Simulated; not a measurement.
# Te2Fe2O6, a composed functional: a self-consistent calculation at fixed positions

Program: an electronic-structure code (development build), plane waves with its own PAW datasets. The cell is a known structure type with other elements put in, at an estimated volume. It was generated, and needn't be a real material.

## Input

Lengths are in Å, energies in eV and positions fractional. Keys for the starting density, mixing and convergence are left out.

```yaml
crystal:
  lattice:
    - [3.433826, 0.0, 0.0]
    - [-1.716913, 2.973785, 0.0]
    - [0.0, 0.0, 12.565926]
  atoms:
    - { symbol: Te, position: [0.0, 0.0, 0.0] }
    - { symbol: Te, position: [0.0, 0.0, 0.5] }
    - { symbol: Fe, position: [0.66667, 0.33333, 0.25] }
    - { symbol: Fe, position: [0.33333, 0.66667, 0.75] }
    - { symbol: O, position: [0.66667, 0.33333, 0.085] }
    - { symbol: O, position: [0.33333, 0.66667, 0.585] }
    - { symbol: O, position: [0.66667, 0.33333, 0.415] }
    - { symbol: O, position: [0.33333, 0.66667, 0.915] }
    - { symbol: O, position: [0.0, 0.0, 0.25] }
    - { symbol: O, position: [0.0, 0.0, 0.75] }
kpoints:
  mp_grid: { grid: [4, 4, 1], shift: [0, 0, 0] }
magnetization:
  spin_polarized: false
scf:
  occupations: { method: fermi_dirac }
hamiltonian:
  pseudopotentials: { kind: paw }
  xc: { exchange: pbe, correlation: pbe, exx: { coeff: 0.317 } }
basis:
  ecutwfc: 420
```

## Result

The hybrid ran on the mesh above. Its free energy and density were then corrected to a 6×6×2 mesh, by adding the change that a PBE run showed between the two meshes.

- Free energy: -26315.7998 eV per cell, -2631.5800 eV per atom (its zero depends on the PAW datasets)
- Valence electrons: 100
- k-points at the start of the run: 4
- Spin: not polarised

Electrons near each atom are the smooth valence density's integral over a sphere (radii in Å: Te 1.40, Fe 1.40, O 0.95). The spheres may overlap, only waves up to 11 Å⁻¹ are summed, and the values aren't ionic charges.

| Atom | Electrons |
|---|---|
| Te 1 | 13.86 |
| Te 2 | 13.86 |
| Fe 3 | 15.77 |
| Fe 4 | 15.77 |
| O 5 | 5.69 |
| O 6 | 5.69 |
| O 7 | 5.69 |
| O 8 | 5.69 |
| O 9 | 5.65 |
| O 10 | 5.65 |

Long-wave Fourier components of the smooth valence density, as its integral over the cell times exp(-iG·r), in electrons:

| h k l | d, Å | Re | Im |
|---|---|---|---|
| 0 0 2 | 6.283 | -2.40 | 0.00 |
| 0 0 4 | 3.142 | 41.4 | 0.00 |
| 0 1 0 | 2.974 | 7.21 | 0.00 |
| 1 0 0 | 2.974 | 7.21 | 0.00 |
| 1 -1 0 | 2.974 | 7.21 | 0.00 |
| 0 1 1 | 2.894 | -26.9 | 0.00 |
| 0 1 -1 | 2.894 | 26.9 | 0.00 |
| 1 0 1 | 2.894 | 26.9 | 0.00 |
| 1 0 -1 | 2.894 | -26.9 | 0.00 |
| 1 -1 1 | 2.894 | -26.9 | 0.00 |
| 1 -1 -1 | 2.894 | 26.9 | 0.00 |
| 0 1 2 | 2.688 | 15.0 | 0.00 |
| 0 1 -2 | 2.688 | 15.0 | 0.00 |
| 1 0 2 | 2.688 | 15.0 | 0.00 |

This state isn't known to be the ground state.
